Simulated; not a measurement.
# Cd5Cl10, PBE: a self-consistent calculation at fixed positions

Program: an electronic-structure code (development build), plane waves with its own PAW datasets. The cell is a slab in vacuum. It was generated, and needn't be a real material.

## Input

Lengths are in Å, energies in eV and positions fractional. Keys for the starting density, mixing and convergence are left out.

```yaml
crystal:
  lattice:
    - [3.765674, 0.0, 0.0]
    - [-1.899864, 3.378382, 0.0]
    - [0.0, 0.0, 42.38963944]
  atoms:
    - { symbol: Cd, position: [0.897827, 0.113293, 0.22614666] }
    - { symbol: Cd, position: [0.457199, 0.495022, 0.36679759] }
    - { symbol: Cd, position: [0.110542, 0.812796, 0.49733505] }
    - { symbol: Cd, position: [0.77916, 0.150151, 0.63126639] }
    - { symbol: Cd, position: [0.404479, 0.35399, 0.76598223] }
    - { symbol: Cl, position: [0.24716, 0.919919, 0.2005207] }
    - { symbol: Cl, position: [0.799578, 0.234245, 0.32350177] }
    - { symbol: Cl, position: [0.437514, 0.396079, 0.46535933] }
    - { symbol: Cl, position: [0.200524, 0.87724, 0.60101283] }
    - { symbol: Cl, position: [0.733393, 0.07268, 0.73653465] }
    - { symbol: Cl, position: [0.418568, 0.472529, 0.25280647] }
    - { symbol: Cl, position: [0.14487, 0.80742, 0.39102173] }
    - { symbol: Cl, position: [0.750628, 0.097814, 0.53743591] }
    - { symbol: Cl, position: [0.430954, 0.4017, 0.67275226] }
    - { symbol: Cl, position: [0.885892, 0.653672, 0.79947931] }
kpoints:
  mp_grid: { grid: [6, 5, 1], shift: [0.5, 0.5, 0.0] }
magnetization:
  spin_polarized: false
scf:
  occupations: { method: fermi_dirac }
  lower_state_search: "off"
hamiltonian:
  pseudopotentials: { kind: paw }
  xc: pbe
efield:
  axis: 3
  dipole_correction: true
basis:
  ecutwfc: 420
```

## Result

- Free energy: -52078.2490 eV per cell, -3471.8833 eV per atom (its zero depends on the PAW datasets)
- Energy extrapolated to zero smearing: -52078.2471 eV per cell
- Valence electrons: 170
- k-points at the start of the run: 15
- Spin: not polarised

Electrons near each atom are the smooth valence density's integral over a sphere (radii in Å: Cd 1.40, Cl 1.28). The spheres may overlap, only waves up to 11 Å⁻¹ are summed, and the values aren't ionic charges.

| Atom | Electrons |
|---|---|
| Cd 1 | 19.36 |
| Cd 2 | 18.73 |
| Cd 3 | 18.60 |
| Cd 4 | 18.67 |
| Cd 5 | 18.97 |
| Cl 6 | 6.51 |
| Cl 7 | 6.13 |
| Cl 8 | 6.25 |
| Cl 9 | 6.30 |
| Cl 10 | 6.30 |
| Cl 11 | 6.51 |
| Cl 12 | 6.36 |
| Cl 13 | 6.15 |
| Cl 14 | 6.15 |
| Cl 15 | 6.38 |

Long-wave Fourier components of the smooth valence density, as its integral over the cell times exp(-iG·r), in electrons:

| h k l | d, Å | Re | Im |
|---|---|---|---|
| 0 0 1 | 42.390 | -69.2 | -0.63 |
| 0 0 2 | 21.195 | -39.3 | -2.44 |
| 0 0 3 | 14.130 | -3.24 | -0.04 |
| 0 0 4 | 10.597 | 24.5 | 3.68 |
| 0 0 5 | 8.478 | 30.6 | 2.52 |
| 0 0 6 | 7.065 | -0.23 | -4.68 |
| 0 0 7 | 6.056 | -82.5 | -7.09 |
| 0 0 8 | 5.299 | 62.4 | 10.7 |
| 0 0 9 | 4.710 | 4.46 | 0.50 |
| 0 0 10 | 4.239 | -3.75 | -0.70 |
| 0 0 11 | 3.854 | -13.5 | -10.2 |
| 0 0 12 | 3.533 | -10.6 | 6.01 |
| 0 1 0 | 3.378 | 4.13 | -21.4 |
| 0 1 1 | 3.368 | 6.58 | -5.05 |

This state isn't known to be the ground state.
